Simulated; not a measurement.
# LuSi2Ru2, revPBE +U: a self-consistent calculation at fixed positions

Program: an electronic-structure code (development build), plane waves with its own PAW datasets. The cell matches entry 1538190 of the Crystallography Open Database, at 1.020 times its volume per atom.

## Input

Lengths are in Å, energies in eV and positions fractional. Keys for the starting density, mixing and convergence are left out.

```yaml
crystal:
  lattice:
    - [0.0, 4.163636, 0.0]
    - [4.163636, 0.0, 0.0]
    - [2.081818, 2.081818, -4.740255]
  atoms:
    - { symbol: Lu, position: [0.0, 0.0, 0.0] }
    - { symbol: Si, position: [0.378, 0.378, 0.244] }
    - { symbol: Si, position: [0.622, 0.622, 0.756] }
    - { symbol: Ru, position: [0.75, 0.25, 0.5] }
    - { symbol: Ru, position: [0.25, 0.75, 0.5] }
kpoints:
  mp_grid: { grid: [5, 5, 4], shift: [0.5, 0.5, 0.5] }
magnetization:
  spin_polarized: false
scf:
  occupations: { method: fermi_dirac }
  lower_state_search: "off"
hamiltonian:
  pseudopotentials: { kind: paw }
  xc: revpbe
  hubbard:
    projectors: all-electron-ortho-atomic
    sites: [{ species: Ru, l: d, u_eff: 3.39 }]
basis:
  ecutwfc: 420
```

## Result

- Free energy: -27783.1343 eV per cell, -5556.6269 eV per atom (its zero depends on the PAW datasets)
- Energy extrapolated to zero smearing: -27783.0956 eV per cell
- Valence electrons: 65
- k-points at the start of the run: 30
- Spin: not polarised

Electrons near each atom are the smooth valence density's integral over a sphere (radii in Å: Lu 1.40, Si 1.40, Ru 1.40). The spheres may overlap, only waves up to 11 Å⁻¹ are summed, and the values aren't ionic charges.

| Atom | Electrons |
|---|---|
| Lu 1 | 22.77 |
| Si 2 | 3.95 |
| Si 3 | 3.95 |
| Ru 4 | 15.49 |
| Ru 5 | 15.49 |

Eigenvalues of the Hubbard occupation matrices (for one spin):

- Ru 4 4d: 0.64 0.79 0.79 0.79 0.84
- Ru 5 4d: 0.64 0.79 0.79 0.79 0.84

Long-wave Fourier components of the smooth valence density, as its integral over the cell times exp(-iG·r), in electrons:

| h k l | d, Å | Re | Im |
|---|---|---|---|
| 0 0 1 | 4.740 | -4.95 | 0.00 |
| 0 1 0 | 3.812 | 16.7 | 0.00 |
| 0 1 1 | 3.812 | 16.7 | 0.00 |
| 1 0 0 | 3.812 | 16.7 | 0.00 |
| 1 0 1 | 3.812 | 16.7 | 0.00 |
| 1 1 1 | 2.944 | -0.14 | 0.00 |
| 1 -1 0 | 2.944 | -0.13 | 0.00 |
| 0 1 2 | 2.517 | 16.0 | 0.00 |
| 0 1 -1 | 2.517 | 16.0 | 0.00 |
| 1 0 2 | 2.517 | 16.0 | 0.00 |
| 1 0 -1 | 2.517 | 16.0 | 0.00 |
| 1 1 0 | 2.501 | 31.2 | 0.00 |
| 1 1 2 | 2.501 | 31.3 | 0.00 |
| 1 -1 1 | 2.501 | 31.2 | 0.00 |

This state isn't known to be the ground state.
